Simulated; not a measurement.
# Sn4Nb10Ga2, PBE: a self-consistent calculation at fixed positions

Program: an electronic-structure code (development build), plane waves with its own PAW datasets. The cell is a known structure type with other elements put in, then strained and with its atoms displaced. It was generated, and needn't be a real material.

## Input

Lengths are in Å, energies in eV and positions fractional. Keys for the starting density, mixing and convergence are left out.

```yaml
crystal:
  lattice:
    - [-0.060163, 0.017109, 5.338934]
    - [5.194467, -4.871597, 2.590202]
    - [5.711545, 5.328512, -2.713631]
  atoms:
    - { symbol: Sn, position: [0.651242, 0.519376, 0.828156] }
    - { symbol: Sn, position: [0.158169, 0.164944, 0.510287] }
    - { symbol: Sn, position: [0.345264, 0.478339, 0.186239] }
    - { symbol: Sn, position: [0.84932, 0.811201, 0.472387] }
    - { symbol: Nb, position: [0.15838, 0.847037, 0.255753] }
    - { symbol: Nb, position: [0.104764, 0.727452, 0.892961] }
    - { symbol: Nb, position: [0.796555, 0.125781, 0.711156] }
    - { symbol: Nb, position: [0.93525, 0.267403, 0.12505] }
    - { symbol: Nb, position: [0.306024, 0.262009, 0.845539] }
    - { symbol: Nb, position: [0.42579, 0.868328, 0.71055] }
    - { symbol: Nb, position: [0.683011, 0.692291, 0.131624] }
    - { symbol: Nb, position: [0.578085, 0.144601, 0.315956] }
    - { symbol: Nb, position: [0.755276, 0.515511, 0.49301] }
    - { symbol: Nb, position: [0.245962, 0.515696, 0.519128] }
    - { symbol: Ga, position: [0.27133, 0.973698, 0.009813] }
    - { symbol: Ga, position: [0.713003, 0.00574, 0.000186] }
kpoints:
  mp_grid: { grid: [4, 3, 3], shift: [0.0, 0.0, 0.0] }
magnetization:
  spin_polarized: false
scf:
  occupations: { method: fermi_dirac }
  lower_state_search: "off"
hamiltonian:
  pseudopotentials: { kind: paw }
  xc: pbe
basis:
  ecutwfc: 420
```

## Result

- Free energy: -77183.5443 eV per cell, -4823.9715 eV per atom (its zero depends on the PAW datasets)
- Energy extrapolated to zero smearing: -77183.3522 eV per cell
- Valence electrons: 212
- k-points at the start of the run: 19
- Spin: not polarised

Electrons near each atom are the smooth valence density's integral over a sphere (radii in Å: Sn 1.40, Nb 1.40, Ga 1.40). The spheres may overlap, only waves up to 11 Å⁻¹ are summed, and the values aren't ionic charges.

| Atom | Electrons |
|---|---|
| Sn 1 | 12.65 |
| Sn 2 | 12.66 |
| Sn 3 | 12.69 |
| Sn 4 | 12.85 |
| Nb 5 | 11.39 |
| Nb 6 | 11.38 |
| Nb 7 | 11.22 |
| Nb 8 | 11.26 |
| Nb 9 | 11.36 |
| Nb 10 | 11.40 |
| Nb 11 | 11.45 |
| Nb 12 | 11.38 |
| Nb 13 | 11.59 |
| Nb 14 | 11.61 |
| Ga 15 | 12.86 |
| Ga 16 | 12.78 |

Long-wave Fourier components of the smooth valence density, as its integral over the cell times exp(-iG·r), in electrons:

| h k l | d, Å | Re | Im |
|---|---|---|---|
| 0 0 1 | 7.778 | 7.89 | -1.40 |
| 0 1 0 | 7.133 | 9.00 | 4.35 |
| 0 1 1 | 5.436 | 14.9 | 5.97 |
| 0 1 -1 | 5.095 | 9.56 | 0.60 |
| 1 0 -1 | 4.836 | -8.55 | 2.13 |
| 1 1 0 | 4.748 | 3.04 | 0.29 |
| 1 0 0 | 4.744 | -3.48 | -1.64 |
| 1 1 -1 | 4.713 | -1.58 | -2.48 |
| 0 0 2 | 3.889 | 12.7 | -1.33 |
| 1 0 -2 | 3.672 | 19.0 | 4.87 |
| 1 1 1 | 3.610 | 16.8 | -6.75 |
| 0 2 0 | 3.566 | 6.85 | -7.09 |
| 1 1 -2 | 3.563 | -3.20 | -0.12 |
| 1 0 1 | 3.554 | -10.4 | -6.66 |

This state isn't known to be the ground state.
